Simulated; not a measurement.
# MgPd2, PBE: a self-consistent calculation at fixed positions

Program: an electronic-structure code (development build), plane waves with its own PAW datasets. The cell is a known structure type with other elements put in, at an estimated volume. It was generated, and needn't be a real material.

## Input

Lengths are in Å, energies in eV and positions fractional. Keys for the starting density, mixing and convergence are left out.

```yaml
crystal:
  lattice:
    - [0.0, 0.0, 3.850188]
    - [2.702508, 0.0, 0.0]
    - [1.351254, 4.050811, -1.925094]
  atoms:
    - { symbol: Mg, position: [0.0, 0.0, 0.0] }
    - { symbol: Pd, position: [0.353, 0.647, 0.706], spin: 1, spin_axis: [0.20988, -0.31182, 0.92667] }
    - { symbol: Pd, position: [0.647, 0.353, 0.294], spin: 1, spin_axis: [-0.68963, -0.62498, -0.36579] }
kpoints:
  mp_grid: { grid: [5, 7, 5], shift: [0.0, 0.5, 0.0] }
magnetization:
  noncollinear: true
  spin_orbit: false
scf:
  occupations: { method: fermi_dirac }
hamiltonian:
  pseudopotentials: { kind: paw }
  xc: pbe
basis:
  ecutwfc: 420
```

## Result

- Free energy: -15870.2677 eV per cell, -5290.0892 eV per atom (its zero depends on the PAW datasets)
- Energy extrapolated to zero smearing: -15870.2451 eV per cell
- Valence electrons: 46
- k-points at the start of the run: 54
- Spin: spinor wavefunctions, with every site's spin moment under 0.01 μB

Electrons near each atom are the smooth valence density's integral over a sphere (radii in Å: Mg 1.40, Pd 1.40). The spheres may overlap, only waves up to 11 Å⁻¹ are summed, and the values aren't ionic charges.

| Atom | Electrons |
|---|---|
| Mg 1 | 9.52 |
| Pd 2 | 17.59 |
| Pd 3 | 17.59 |

Long-wave Fourier components of the smooth valence density, as its integral over the cell times exp(-iG·r), in electrons:

| h k l | d, Å | Re | Im |
|---|---|---|---|
| 0 0 1 | 4.051 | 0.40 | 0.00 |
| 1 0 0 | 3.478 | -8.05 | 0.00 |
| 1 0 -1 | 3.478 | -8.05 | 0.00 |
| 0 1 0 | 2.564 | -5.60 | 0.00 |
| 0 1 1 | 2.564 | -5.60 | 0.00 |
| 1 1 0 | 2.212 | 23.1 | 0.00 |
| 1 -1 -1 | 2.212 | 23.1 | 0.00 |
| 1 0 1 | 2.211 | 21.9 | 0.00 |
| 1 0 -2 | 2.211 | 21.9 | 0.00 |
| 0 0 2 | 2.025 | -7.09 | 0.00 |
| 1 1 1 | 1.941 | 1.81 | 0.00 |
| 1 1 -1 | 1.941 | 1.81 | 0.00 |
| 1 -1 0 | 1.941 | 1.81 | 0.00 |
| 1 -1 -2 | 1.941 | 1.81 | 0.00 |

This state isn't known to be the ground state.
